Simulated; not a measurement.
# GeCu2Se4Cd, PBE: a self-consistent calculation at fixed positions

Program: an electronic-structure code (development build), plane waves with its own PAW datasets. The cell is strained, with displaced atoms. It was generated, and needn't be a real material.

## Input

Lengths are in Å, energies in eV and positions fractional. Keys for the starting density, mixing and convergence are left out.

```yaml
crystal:
  lattice:
    - [0.009035, 5.785552, -0.013287]
    - [5.806502, 0.009035, 0.02199]
    - [2.886626, 2.910068, -5.596798]
  atoms:
    - { symbol: Ge, position: [0.474361, 0.507694, 0.030361] }
    - { symbol: Cu, position: [0.238607, 0.727373, 0.503543] }
    - { symbol: Cu, position: [0.705937, 0.205699, 0.533892] }
    - { symbol: Se, position: [0.366315, 0.391881, 0.723059] }
    - { symbol: Se, position: [0.631521, 0.169341, 0.236374] }
    - { symbol: Se, position: [0.860349, 0.874361, 0.748112] }
    - { symbol: Se, position: [0.158679, 0.573615, 0.248572] }
    - { symbol: Cd, position: [0.963815, 0.981482, 0.026589] }
kpoints:
  mp_grid: { grid: [4, 4, 3], shift: [0.5, 0.5, 0.0] }
magnetization:
  spin_polarized: false
scf:
  occupations: { method: fermi_dirac }
  lower_state_search: "off"
hamiltonian:
  pseudopotentials: { kind: paw }
  xc: pbe
basis:
  ecutwfc: 420
```

## Result

- Free energy: -47676.4914 eV per cell, -5959.5614 eV per atom (its zero depends on the PAW datasets)
- Energy extrapolated to zero smearing: -47676.4827 eV per cell
- Valence electrons: 136
- k-points at the start of the run: 24
- Spin: not polarised

Electrons near each atom are the smooth valence density's integral over a sphere (radii in Å: Ge 1.40, Cu 1.40, Se 1.40, Cd 1.40). The spheres may overlap, only waves up to 11 Å⁻¹ are summed, and the values aren't ionic charges.

| Atom | Electrons |
|---|---|
| Ge 1 | 13.44 |
| Cu 2 | 18.49 |
| Cu 3 | 18.58 |
| Se 4 | 15.07 |
| Se 5 | 15.18 |
| Se 6 | 15.12 |
| Se 7 | 15.47 |
| Cd 8 | 18.80 |

Long-wave Fourier components of the smooth valence density, as its integral over the cell times exp(-iG·r), in electrons:

| h k l | d, Å | Re | Im |
|---|---|---|---|
| 0 0 1 | 5.601 | -6.39 | -1.21 |
| 0 1 0 | 5.171 | 0.65 | -1.79 |
| 1 0 1 | 5.150 | 4.18 | 5.35 |
| 0 1 1 | 5.139 | 1.44 | 7.20 |
| 1 0 0 | 5.131 | -0.88 | 0.21 |
| 1 1 1 | 4.105 | -5.07 | -11.0 |
| 1 -1 0 | 4.092 | -4.13 | 11.9 |
| 1 -1 1 | 3.318 | 51.6 | 38.2 |
| 1 1 0 | 3.314 | 53.0 | 62.7 |
| 1 1 2 | 3.308 | 58.4 | -43.4 |
| 1 -1 -1 | 3.291 | 49.4 | -34.0 |
| 0 1 -1 | 3.151 | 6.58 | -2.71 |
| 1 0 2 | 3.144 | 6.78 | 4.58 |
| 1 0 -1 | 3.131 | 11.4 | 4.23 |

This state isn't known to be the ground state.
